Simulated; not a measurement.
# H2Cl6, PBE: a self-consistent calculation at fixed positions

Program: an electronic-structure code (development build), plane waves with its own PAW datasets. The cell is a known structure type with other elements put in, then strained and with its atoms displaced. It was generated, and needn't be a real material.

## Input

Lengths are in Å, energies in eV and positions fractional. Keys for the starting density, mixing and convergence are left out.

```yaml
crystal:
  lattice:
    - [3.049111, 4.827383, 0.023506]
    - [3.09106, -4.853607, -0.006279]
    - [4.146792, -0.036086, -6.034682]
  atoms:
    - { symbol: H, position: [0.171597, 0.90542, 0.97686] }
    - { symbol: H, position: [0.842573, 0.127833, 0.036464] }
    - { symbol: Cl, position: [0.63244, 0.303811, 0.801635] }
    - { symbol: Cl, position: [0.66064, 0.3159, 0.214709] }
    - { symbol: Cl, position: [0.341877, 0.672299, 0.207305] }
    - { symbol: Cl, position: [0.325645, 0.659527, 0.769133] }
    - { symbol: Cl, position: [0.997077, 0.982817, 0.713666] }
    - { symbol: Cl, position: [0.038922, 0.027129, 0.257577] }
kpoints:
  mp_grid: { grid: [4, 4, 3], shift: [0.5, 0.0, 0.0] }
magnetization:
  spin_polarized: false
scf:
  occupations: { method: methfessel_paxton, width: 0.1236 }
  lower_state_search: "off"
hamiltonian:
  pseudopotentials: { kind: paw }
  xc: pbe
basis:
  ecutwfc: 420
```

## Result

- Free energy: -6501.5199 eV per cell, -812.6900 eV per atom (its zero depends on the PAW datasets)
- Energy extrapolated to zero smearing: -6501.5177 eV per cell
- Valence electrons: 44
- k-points at the start of the run: 24
- Spin: not polarised

Electrons near each atom are the smooth valence density's integral over a sphere (radii in Å: H 0.66, Cl 1.28). The spheres may overlap, only waves up to 11 Å⁻¹ are summed, and the values aren't ionic charges.

| Atom | Electrons |
|---|---|
| H 1 | 0.32 |
| H 2 | 0.32 |
| Cl 3 | 5.88 |
| Cl 4 | 5.88 |
| Cl 5 | 5.88 |
| Cl 6 | 5.87 |
| Cl 7 | 5.88 |
| Cl 8 | 5.89 |

Long-wave Fourier components of the smooth valence density, as its integral over the cell times exp(-iG·r), in electrons:

| h k l | d, Å | Re | Im |
|---|---|---|---|
| 0 0 1 | 6.046 | 5.30 | -0.19 |
| 0 1 1 | 5.014 | -4.03 | -1.21 |
| 1 0 1 | 4.970 | -3.67 | 0.23 |
| 1 -1 0 | 4.840 | -0.38 | -0.68 |
| 0 1 0 | 4.498 | 2.19 | -1.07 |
| 1 0 0 | 4.485 | -0.58 | -1.89 |
| 1 -1 -1 | 3.790 | -3.76 | -0.70 |
| 1 -1 1 | 3.767 | -3.07 | -0.25 |
| 0 1 2 | 3.433 | 1.07 | -0.86 |
| 1 0 2 | 3.411 | -0.05 | 0.27 |
| 1 1 1 | 3.024 | -0.19 | 0.20 |
| 0 0 2 | 3.023 | -17.7 | -1.61 |
| 1 0 -1 | 2.966 | -2.23 | 0.48 |
| 0 1 -1 | 2.965 | -0.60 | -0.62 |

This state isn't known to be the ground state.
